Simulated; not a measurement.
# Sn2Rb4Au7, PBE: a self-consistent calculation at fixed positions

Program: an electronic-structure code (development build), plane waves with its own PAW datasets. The cell is strained, with displaced atoms. It was generated, and needn't be a real material.

## Input

Lengths are in Å, energies in eV and positions fractional. Keys for the starting density, mixing and convergence are left out.

```yaml
crystal:
  lattice:
    - [6.903733, -0.035932, 0.067167]
    - [-3.482985, 5.9271, 0.014893]
    - [-3.366475, 2.067485, 9.696654]
  atoms:
    - { symbol: Sn, position: [0.435318, 0.541457, 0.331567] }
    - { symbol: Sn, position: [0.610333, 0.493324, 0.632915] }
    - { symbol: Rb, position: [0.803603, 0.163734, 0.448103] }
    - { symbol: Rb, position: [0.149159, 0.789162, 0.561864] }
    - { symbol: Au, position: [0.953894, 0.98891, 0.029017] }
    - { symbol: Au, position: [0.766407, 0.145748, 0.795973] }
    - { symbol: Au, position: [0.747645, 0.775625, 0.752259] }
    - { symbol: Au, position: [0.225492, 0.225483, 0.750303] }
    - { symbol: Au, position: [0.191942, 0.797388, 0.236999] }
    - { symbol: Au, position: [0.849988, 0.768884, 0.24079] }
    - { symbol: Au, position: [0.23572, 0.197069, 0.246131] }
    - { symbol: Rb, position: [0.703781, 0.321854, 0.054425] }
    - { symbol: Rb, position: [0.276664, 0.642931, 0.942141] }
kpoints:
  mp_grid: { grid: [3, 3, 2], shift: [0.0, 0.5, 0.5] }
magnetization:
  spin_polarized: false
scf:
  occupations: { method: fermi_dirac }
  lower_state_search: "off"
hamiltonian:
  pseudopotentials: { kind: paw }
  xc: pbe
basis:
  ecutwfc: 420
```

## Result

- Free energy: -117163.2382 eV per cell, -9012.5568 eV per atom (its zero depends on the PAW datasets)
- Energy extrapolated to zero smearing: -117163.1859 eV per cell
- Valence electrons: 197
- k-points at the start of the run: 9
- Spin: not polarised

Electrons near each atom are the smooth valence density's integral over a sphere (radii in Å: Sn 1.40, Rb 1.40, Au 1.40). The spheres may overlap, only waves up to 11 Å⁻¹ are summed, and the values aren't ionic charges.

| Atom | Electrons |
|---|---|
| Sn 1 | 12.44 |
| Sn 2 | 12.52 |
| Rb 3 | 7.45 |
| Rb 4 | 7.47 |
| Au 5 | 18.12 |
| Au 6 | 17.87 |
| Au 7 | 18.02 |
| Au 8 | 17.73 |
| Au 9 | 18.16 |
| Au 10 | 18.33 |
| Au 11 | 18.05 |
| Rb 12 | 7.45 |
| Rb 13 | 7.45 |

Long-wave Fourier components of the smooth valence density, as its integral over the cell times exp(-iG·r), in electrons:

| h k l | d, Å | Re | Im |
|---|---|---|---|
| 0 0 1 | 9.712 | 10.9 | -4.97 |
| 1 -1 -1 | 5.856 | 24.4 | 8.40 |
| 1 0 0 | 5.842 | 20.3 | 6.50 |
| 0 1 0 | 5.772 | 18.6 | 7.07 |
| 1 -1 0 | 5.556 | 53.5 | -4.41 |
| 0 1 1 | 5.507 | 45.0 | -3.18 |
| 1 0 -1 | 5.447 | 53.3 | 16.7 |
| 0 0 2 | 4.856 | -64.2 | -3.54 |
| 1 0 1 | 4.658 | -13.8 | -6.94 |
| 1 -1 -2 | 4.606 | -9.09 | 21.3 |
| 0 1 -1 | 4.552 | -2.28 | -2.77 |
| 1 -1 1 | 4.194 | -18.8 | 5.94 |
| 0 1 2 | 4.184 | 3.42 | -5.26 |
| 1 0 -2 | 4.106 | 0.17 | 17.3 |

This state isn't known to be the ground state.
